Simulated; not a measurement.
# Ni4Sc2, a composed functional: a self-consistent calculation at fixed positions

Program: an electronic-structure code (development build), plane waves with its own PAW datasets. The cell is strained, with displaced atoms. It was generated, and needn't be a real material.

## Input

Lengths are in Å, energies in eV and positions fractional. Keys for the starting density, mixing and convergence are left out.

```yaml
crystal:
  lattice:
    - [0.056611, 3.576082, 3.531031]
    - [3.551727, 0.045487, 3.542155]
    - [3.590053, 3.625532, 0.007161]
  atoms:
    - { symbol: Ni, position: [0.625438, 0.652022, 0.633808] }
    - { symbol: Ni, position: [0.182769, 0.621302, 0.611347] }
    - { symbol: Ni, position: [0.655378, 0.637579, 0.056408] }
    - { symbol: Ni, position: [0.631224, 0.14067, 0.587393] }
    - { symbol: Sc, position: [0.031176, 0.984748, 0.946897] }
    - { symbol: Sc, position: [0.204489, 0.295232, 0.249924] }
kpoints:
  mp_grid: { grid: [3, 3, 3], shift: [0, 0, 0] }
magnetization:
  spin_polarized: false
scf:
  occupations: { method: fermi_dirac }
hamiltonian:
  pseudopotentials: { kind: paw }
  xc:
    exchange: pbe
    correlation: pbe
    exx: [{ coeff: 0.259, omega: 1.031 }, { coeff: 0.074 }]
basis:
  ecutwfc: 420
```

## Result

The hybrid ran on the mesh above. Its free energy and density were then corrected to a 5×5×4 mesh, by adding the change that a PBE run showed between the two meshes.

- Free energy: -27625.5287 eV per cell, -4604.2548 eV per atom (its zero depends on the PAW datasets)
- Valence electrons: 94
- k-points at the start of the run: 14
- Spin: not polarised

Electrons near each atom are the smooth valence density's integral over a sphere (radii in Å: Ni 1.38, Sc 1.40). The spheres may overlap, only waves up to 11 Å⁻¹ are summed, and the values aren't ionic charges.

| Atom | Electrons |
|---|---|
| Ni 1 | 17.89 |
| Ni 2 | 17.81 |
| Ni 3 | 17.84 |
| Ni 4 | 17.78 |
| Sc 5 | 9.52 |
| Sc 6 | 9.49 |

Long-wave Fourier components of the smooth valence density, as the integral over the cell of the density times exp(-iG·r), in electrons:

| h k l | d, Å | Re | Im |
|---|---|---|---|
| 1 1 1 | 4.142 | -11.4 | -14.4 |
| 0 0 1 | 4.131 | -13.4 | 18.9 |
| 0 1 0 | 4.072 | -14.7 | 16.3 |
| 1 0 0 | 4.055 | -13.7 | 11.9 |
| 1 0 1 | 3.577 | 2.82 | -1.71 |
| 0 1 1 | 3.542 | -9.16 | 4.41 |
| 1 1 0 | 3.533 | 0.46 | -0.94 |
| 1 1 2 | 2.551 | 11.6 | 1.44 |
| 0 1 -1 | 2.515 | 12.3 | 5.22 |
| 2 1 1 | 2.512 | 12.9 | 12.0 |
| 1 2 1 | 2.508 | 10.6 | 3.20 |
| 1 0 -1 | 2.495 | 12.6 | 8.65 |
| 1 -1 0 | 2.484 | 10.0 | 5.90 |
| 2 1 2 | 2.169 | 14.2 | -22.3 |

This state isn't known to be the ground state. Spin polarisation was switched off, and a magnetic state may lie much lower.
